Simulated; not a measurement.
# Ba2TlClO2Rh, a composed functional: a self-consistent calculation at fixed positions

Program: an electronic-structure code (development build), plane waves with its own PAW datasets. The cell is a crystal's, with a point defect. It was generated, and needn't be a real material.

## Input

Lengths are in Å, energies in eV and positions fractional. Keys for the starting density, mixing and convergence are left out.

```yaml
crystal:
  lattice:
    - [2.378892, 4.054674, -0.007353]
    - [-2.250339, 3.980453, -0.059114]
    - [0.072753, -2.764083, 10.399943]
  atoms:
    - { symbol: Ba, position: [0.262804, 0.255271, 0.759657] }
    - { symbol: Ba, position: [0.752057, 0.732214, 0.232665] }
    - { symbol: Tl, position: [0.503916, 0.502025, 0.496725] }
    - { symbol: Cl, position: [0.999847, 0.002107, 0.0028] }
    - { symbol: O, position: [0.451294, 0.412537, 0.307551] }
    - { symbol: O, position: [0.572832, 0.574752, 0.69518] }
    - { symbol: Rh, position: [0.123935, 0.25884, 0.443908] }
kpoints:
  mp_grid: { grid: [5, 5, 2], shift: [0.5, 0.5, 0.0] }
magnetization:
  spin_polarized: false
scf:
  occupations: { method: fermi_dirac, width: 0.0366 }
  lower_state_search: "off"
hamiltonian:
  pseudopotentials: { kind: paw }
  xc: { exchange: { rpbe: 0.57, b88: 0.43 }, correlation: lda }
basis:
  ecutwfc: 420
```

## Result

- Free energy: -32349.8420 eV per cell, -4621.4060 eV per atom (its zero depends on the PAW datasets)
- Energy extrapolated to zero smearing: -32349.8289 eV per cell
- Valence electrons: 69
- k-points at the start of the run: 26
- Spin: not polarised

Electrons near each atom are the smooth valence density's integral over a sphere (radii in Å: Ba 1.40, Tl 1.40, Cl 1.28, O 0.95, Rh 1.40). The spheres may overlap, only waves up to 11 Å⁻¹ are summed, and the values aren't ionic charges.

| Atom | Electrons |
|---|---|
| Ba 1 | 7.35 |
| Ba 2 | 7.37 |
| Tl 3 | 11.74 |
| Cl 4 | 6.23 |
| O 5 | 5.65 |
| O 6 | 5.63 |
| Rh 7 | 16.33 |

Long-wave Fourier components of the smooth valence density, as its integral over the cell times exp(-iG·r), in electrons:

| h k l | d, Å | Re | Im |
|---|---|---|---|
| 0 0 1 | 10.375 | -23.5 | -5.93 |
| 0 0 2 | 5.187 | 5.52 | 9.09 |
| 1 0 0 | 4.038 | -4.65 | -8.27 |
| 1 1 -1 | 3.991 | -1.43 | 5.72 |
| 1 0 -1 | 3.923 | 4.76 | 11.8 |
| 0 1 0 | 3.909 | -14.5 | -13.3 |
| 1 1 0 | 3.872 | 0.26 | -9.27 |
| 0 1 -1 | 3.858 | 16.4 | 11.8 |
| 1 0 1 | 3.621 | 10.2 | 4.80 |
| 1 1 -2 | 3.594 | 9.53 | -1.38 |
| 0 1 1 | 3.486 | 15.9 | 12.0 |
| 0 0 3 | 3.458 | -3.18 | -11.5 |
| 1 0 -2 | 3.387 | 1.08 | -11.4 |
| 0 1 -2 | 3.381 | -8.98 | -7.89 |

This state isn't known to be the ground state.
